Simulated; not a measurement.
# PbCa3, PBE: a self-consistent calculation at fixed positions

Program: an electronic-structure code (development build), plane waves with its own PAW datasets. The cell is a crystal's, with a point defect. It was generated, and needn't be a real material.

## Input

Lengths are in Å, energies in eV and positions fractional. Keys for the starting density, mixing and convergence are left out.

```yaml
crystal:
  lattice:
    - [4.884966, -0.070192, -0.046779]
    - [-0.070192, 4.729224, 0.226827]
    - [-0.046779, 0.226827, 4.955364]
  atoms:
    - { symbol: Pb, position: [0.480095, 0.479549, 0.452425] }
    - { symbol: Ca, position: [0.512681, 0.013843, 0.061544] }
    - { symbol: Ca, position: [0.988779, 0.523776, 0.043282] }
    - { symbol: Ca, position: [0.041765, 0.059509, 0.544294] }
kpoints:
  mp_grid: { grid: [4, 4, 4], shift: [0.5, 0.0, 0.5] }
magnetization:
  spin_polarized: false
scf:
  occupations: { method: fermi_dirac }
  lower_state_search: "off"
hamiltonian:
  pseudopotentials: { kind: paw }
  xc: pbe
basis:
  ecutwfc: 420
```

## Result

- Free energy: -17357.5272 eV per cell, -4339.3818 eV per atom (its zero depends on the PAW datasets)
- Energy extrapolated to zero smearing: -17357.5093 eV per cell
- Valence electrons: 44
- k-points at the start of the run: 32
- Spin: not polarised

Electrons near each atom are the smooth valence density's integral over a sphere (radii in Å: Pb 1.40, Ca 1.40). The spheres may overlap, only waves up to 11 Å⁻¹ are summed, and the values aren't ionic charges.

| Atom | Electrons |
|---|---|
| Pb 1 | 12.26 |
| Ca 2 | 8.54 |
| Ca 3 | 8.52 |
| Ca 4 | 8.53 |

Long-wave Fourier components of the smooth valence density, as its integral over the cell times exp(-iG·r), in electrons:

| h k l | d, Å | Re | Im |
|---|---|---|---|
| 0 0 1 | 4.938 | -3.32 | -6.14 |
| 1 0 0 | 4.883 | -3.38 | -2.21 |
| 0 1 0 | 4.713 | -3.49 | -3.68 |
| 0 1 1 | 3.580 | 3.02 | 7.22 |
| 1 0 -1 | 3.502 | 2.36 | -1.38 |
| 1 0 1 | 3.443 | 3.15 | 8.24 |
| 1 -1 0 | 3.439 | 2.65 | -0.72 |
| 1 1 0 | 3.345 | 1.01 | -0.02 |
| 0 1 -1 | 3.261 | 1.97 | 0.20 |
| 1 -1 -1 | 2.934 | -21.8 | -4.59 |
| 1 1 1 | 2.842 | -18.7 | 5.16 |
| 1 -1 1 | 2.722 | -21.2 | 1.08 |
| 1 1 -1 | 2.702 | -21.2 | -0.04 |
| 0 0 2 | 2.469 | 16.3 | -4.93 |

This state isn't known to be the ground state.
